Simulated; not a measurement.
# CaI, PBE: a self-consistent calculation at fixed positions

Program: an electronic-structure code (development build), plane waves with its own PAW datasets. The cell is a known structure type with other elements put in, then strained and with its atoms displaced. It was generated, and needn't be a real material.

## Input

Lengths are in Å, energies in eV and positions fractional. Keys for the starting density, mixing and convergence are left out.

```yaml
crystal:
  lattice:
    - [-0.005802, 3.251701, 3.251146]
    - [3.243733, -0.000471, 3.245816]
    - [3.246722, 3.249359, -0.00346]
  atoms:
    - { symbol: Ca, position: [0.001338, 0.988001, 0.022816] }
    - { symbol: I, position: [0.504963, 0.494562, 0.501485] }
kpoints:
  mp_grid: { grid: [5, 5, 5], shift: [0.0, 0.0, 0.0] }
magnetization:
  spin_polarized: false
scf:
  occupations: { method: fermi_dirac }
  lower_state_search: "off"
hamiltonian:
  pseudopotentials: { kind: paw }
  xc: pbe
basis:
  ecutwfc: 420
```

## Result

- Free energy: -9331.5716 eV per cell, -4665.7858 eV per atom (its zero depends on the PAW datasets)
- Energy extrapolated to zero smearing: -9331.5487 eV per cell
- Valence electrons: 27
- k-points at the start of the run: 63
- Spin: not polarised

Electrons near each atom are the smooth valence density's integral over a sphere (radii in Å: Ca 1.40, I 1.40). The spheres may overlap, only waves up to 11 Å⁻¹ are summed, and the values aren't ionic charges.

| Atom | Electrons |
|---|---|
| Ca 1 | 8.43 |
| I 2 | 15.15 |

Long-wave Fourier components of the smooth valence density, as its integral over the cell times exp(-iG·r), in electrons:

| h k l | d, Å | Re | Im |
|---|---|---|---|
| 1 0 0 | 3.758 | -5.36 | 0.32 |
| 0 0 1 | 3.754 | -5.43 | -0.84 |
| 0 1 0 | 3.749 | -5.37 | 0.09 |
| 1 1 1 | 3.749 | -5.38 | -0.43 |
| 1 0 1 | 3.251 | 16.6 | -1.34 |
| 1 1 0 | 3.250 | 16.7 | 0.43 |
| 0 1 1 | 3.248 | 16.7 | -0.14 |
| 1 0 -1 | 2.301 | 12.0 | 0.42 |
| 2 1 1 | 2.299 | 12.0 | -0.66 |
| 1 -1 0 | 2.299 | 12.0 | -0.87 |
| 0 1 -1 | 2.298 | 11.9 | 1.28 |
| 1 1 2 | 2.297 | 11.9 | -1.07 |
| 1 2 1 | 2.294 | 12.0 | 0.21 |
| 2 1 0 | 1.962 | -2.77 | 0.38 |

This state isn't known to be the ground state.
